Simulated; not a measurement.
# BaTiO3, a composed functional: a self-consistent calculation at fixed positions

Program: an electronic-structure code (development build), plane waves with its own PAW datasets. The cell matches entry 1507757 of the Crystallography Open Database, at 0.970 times its volume per atom.

## Input

Lengths are in Å, energies in eV and positions fractional. Keys for the starting density, mixing and convergence are left out.

```yaml
crystal:
  lattice:
    - [3.9662694, 0.0, 0.0]
    - [0.0, 3.9662694, 0.0]
    - [0.0, 0.0, 3.9662694]
  atoms:
    - { symbol: Ba, position: [0.5, 0.5, 0.5] }
    - { symbol: Ti, position: [0.0, 0.0, 0.0], spin: 1.0 }
    - { symbol: O, position: [0.5, 0.0, 0.0] }
    - { symbol: O, position: [0.0, 0.5, 0.0] }
    - { symbol: O, position: [0.0, 0.0, 0.5] }
kpoints:
  mp_grid: { grid: [3, 3, 3], shift: [0, 0, 0] }
magnetization:
  spin_polarized: true
scf:
  occupations: { method: gaussian, width: 0.0183 }
hamiltonian:
  pseudopotentials: { kind: paw }
  xc: { exchange: pbe, correlation: pbe, exx: { coeff: 0.161 } }
basis:
  ecutwfc: 420
```

## Result

The hybrid ran on the mesh above. Its free energy and density were then corrected to a 5×5×5 mesh, by adding the change that a PBE run showed between the two meshes.

- Free energy: -10161.6691 eV per cell, -2032.3338 eV per atom (its zero depends on the PAW datasets)
- Valence electrons: 40
- k-points at the start of the run: 4
- Spin: collinear, with every site's spin moment under 0.01 μB

Electrons near each atom are the smooth valence density's integral over a sphere (radii in Å: Ba 1.40, Ti 1.40, O 0.95). The spheres may overlap, only waves up to 11 Å⁻¹ are summed, and the values aren't ionic charges.

| Atom | Electrons |
|---|---|
| Ba 1 | 7.46 |
| Ti 2 | 11.77 |
| O 3 | 5.75 |
| O 4 | 5.75 |
| O 5 | 5.75 |

Long-wave Fourier components of the smooth valence density, as its integral over the cell times exp(-iG·r), in electrons:

| h k l | d, Å | Re | Im |
|---|---|---|---|
| 0 0 1 | 3.966 | 8.49 | 0.00 |
| 0 1 0 | 3.966 | 8.49 | 0.00 |
| 1 0 0 | 3.966 | 8.49 | 0.00 |
| 0 1 1 | 2.805 | 5.39 | 0.00 |
| 0 1 -1 | 2.805 | 5.39 | 0.00 |
| 1 0 1 | 2.805 | 5.39 | 0.00 |
| 1 0 -1 | 2.805 | 5.39 | 0.00 |
| 1 1 0 | 2.805 | 5.39 | 0.00 |
| 1 -1 0 | 2.805 | 5.39 | 0.00 |
| 1 1 1 | 2.290 | -7.02 | 0.00 |
| 1 1 -1 | 2.290 | -7.02 | 0.00 |
| 1 -1 1 | 2.290 | -7.02 | 0.00 |
| 1 -1 -1 | 2.290 | -7.02 | 0.00 |
| 0 0 2 | 1.983 | 14.6 | 0.00 |

This state isn't known to be the ground state.
